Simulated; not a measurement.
# VNi3, r2SCAN: a self-consistent calculation at fixed positions

Program: an electronic-structure code (development build), plane waves with its own PAW datasets. The cell is a known structure type with other elements put in, at an estimated volume. It was generated, and needn't be a real material.

## Input

Lengths are in Å, energies in eV and positions fractional. Keys for the starting density, mixing and convergence are left out.

```yaml
crystal:
  lattice:
    - [3.515943, 0.0, 0.0]
    - [0.0, 3.515943, 0.0]
    - [0.0, 0.0, 3.515943]
  atoms:
    - { symbol: V, position: [0.0, 0.0, 0.0] }
    - { symbol: Ni, position: [0.0, 0.5, 0.5] }
    - { symbol: Ni, position: [0.5, 0.0, 0.5] }
    - { symbol: Ni, position: [0.5, 0.5, 0.0] }
kpoints:
  mp_grid: { grid: [5, 5, 5], shift: [0.0, 0.0, 0.0] }
magnetization:
  spin_polarized: false
scf:
  occupations: { method: fermi_dirac }
  lower_state_search: "off"
hamiltonian:
  pseudopotentials: { kind: paw }
  xc: r2scan
basis:
  ecutwfc: 500
```

## Result

- Free energy: -20453.5193 eV per cell, -5113.3798 eV per atom (its zero depends on the PAW datasets)
- Energy extrapolated to zero smearing: -20453.4215 eV per cell
- Valence electrons: 67
- k-points at the start of the run: 10
- Spin: not polarised

Electrons near each atom are the smooth valence density's integral over a sphere (radii in Å: V 1.40, Ni 1.38). The spheres may overlap, only waves up to 11 Å⁻¹ are summed, and the values aren't ionic charges.

| Atom | Electrons |
|---|---|
| V 1 | 12.69 |
| Ni 2 | 18.18 |
| Ni 3 | 18.18 |
| Ni 4 | 18.18 |

Long-wave Fourier components of the smooth valence density, as the integral over the cell of the density times exp(-iG·r), in electrons:

| h k l | d, Å | Re | Im |
|---|---|---|---|
| 0 0 1 | 3.516 | -5.37 | 0.00 |
| 0 1 0 | 3.516 | -5.37 | 0.00 |
| 1 0 0 | 3.516 | -5.37 | 0.00 |
| 0 1 1 | 2.486 | -5.19 | 0.00 |
| 0 1 -1 | 2.486 | -5.19 | 0.00 |
| 1 0 1 | 2.486 | -5.19 | 0.00 |
| 1 0 -1 | 2.486 | -5.19 | 0.00 |
| 1 1 0 | 2.486 | -5.19 | 0.00 |
| 1 -1 0 | 2.486 | -5.19 | 0.00 |
| 1 1 1 | 2.030 | 37.4 | 0.00 |
| 1 1 -1 | 2.030 | 37.4 | 0.00 |
| 1 -1 1 | 2.030 | 37.4 | 0.00 |
| 1 -1 -1 | 2.030 | 37.4 | 0.00 |
| 0 0 2 | 1.758 | 32.7 | 0.00 |

This state isn't known to be the ground state. Spin polarisation was switched off, and a magnetic state may lie much lower.
